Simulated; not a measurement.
# Cu4NiSi2S7, a composed functional: a self-consistent calculation at fixed positions

Program: an electronic-structure code (development build), plane waves with its own PAW datasets. The cell is disordered. It was generated, and needn't be a real material.

## Input

Lengths are in Å, energies in eV and positions fractional. Keys for the starting density, mixing and convergence are left out.

```yaml
crystal:
  lattice:
    - [5.797108, -0.265284, -0.146904]
    - [-0.118275, 6.883393, -1.3711]
    - [0.846126, 0.563035, 6.560169]
  atoms:
    - { symbol: Cu, position: [0.330849, 0.169576, 0.652605] }
    - { symbol: Cu, position: [0.383951, 0.404911, 0.118024] }
    - { symbol: Ni, position: [0.790967, 0.561963, 0.292602] }
    - { symbol: Cu, position: [0.308443, 0.740927, 0.911654] }
    - { symbol: Cu, position: [0.691127, 0.118646, 0.899312] }
    - { symbol: Si, position: [0.829797, 0.766748, 0.970278] }
    - { symbol: Si, position: [0.634291, 0.486714, 0.735246] }
    - { symbol: S, position: [0.380856, 0.988157, 0.266874] }
    - { symbol: S, position: [0.795179, 0.076793, 0.353309] }
    - { symbol: S, position: [0.998754, 0.428689, 0.916827] }
    - { symbol: S, position: [0.610422, 0.825713, 0.580819] }
    - { symbol: S, position: [0.097754, 0.732391, 0.543648] }
    - { symbol: S, position: [0.113392, 0.085035, 0.02068] }
    - { symbol: S, position: [0.006893, 0.369686, 0.528067] }
kpoints:
  mp_grid: { grid: [3, 3, 3], shift: [0.0, 0.0, 0.0] }
magnetization:
  spin_polarized: false
scf:
  occupations: { method: tetrahedron }
  lower_state_search: "off"
hamiltonian:
  pseudopotentials: { kind: paw }
  xc:
    exchange: { pbe: { weight: 1.0, kappa: 0.567, mu: 0.1967 } }
    correlation: pbesol
basis:
  ecutwfc: 420
```

## Result

- Free energy: -39844.4574 eV per cell, -2846.0327 eV per atom (its zero depends on the PAW datasets)
- Valence electrons: 144
- k-points at the start of the run: 14
- Spin: not polarised

Electrons near each atom are the smooth valence density's integral over a sphere (radii in Å: Cu 1.40, Ni 1.38, Si 1.40, S 1.32). The spheres may overlap, only waves up to 11 Å⁻¹ are summed, and the values aren't ionic charges.

| Atom | Electrons |
|---|---|
| Cu 1 | 18.08 |
| Cu 2 | 18.03 |
| Ni 3 | 17.12 |
| Cu 4 | 18.15 |
| Cu 5 | 18.09 |
| Si 6 | 2.90 |
| Si 7 | 2.93 |
| S 8 | 5.00 |
| S 9 | 5.01 |
| S 10 | 5.16 |
| S 11 | 5.03 |
| S 12 | 4.99 |
| S 13 | 5.09 |
| S 14 | 5.12 |

Long-wave Fourier components of the smooth valence density, as its integral over the cell times exp(-iG·r), in electrons:

| h k l | d, Å | Re | Im |
|---|---|---|---|
| 0 1 0 | 6.968 | -4.72 | -11.6 |
| 0 0 1 | 6.568 | 22.2 | 7.25 |
| 1 0 0 | 5.771 | -19.3 | -8.16 |
| 0 1 -1 | 5.058 | -8.42 | -25.3 |
| 1 0 1 | 4.550 | 2.86 | -13.5 |
| 1 -1 0 | 4.549 | -7.64 | -9.45 |
| 0 1 1 | 4.543 | 3.80 | 25.9 |
| 1 1 0 | 4.347 | -7.02 | 7.38 |
| 1 0 -1 | 4.149 | -27.9 | -0.88 |
| 1 -1 1 | 4.018 | -20.4 | -0.28 |
| 1 1 1 | 3.630 | 24.4 | 20.4 |
| 1 1 -1 | 3.620 | 37.0 | 15.3 |
| 1 -1 -1 | 3.512 | -1.66 | 38.9 |
| 0 2 0 | 3.484 | -3.16 | -22.9 |

This state isn't known to be the ground state.
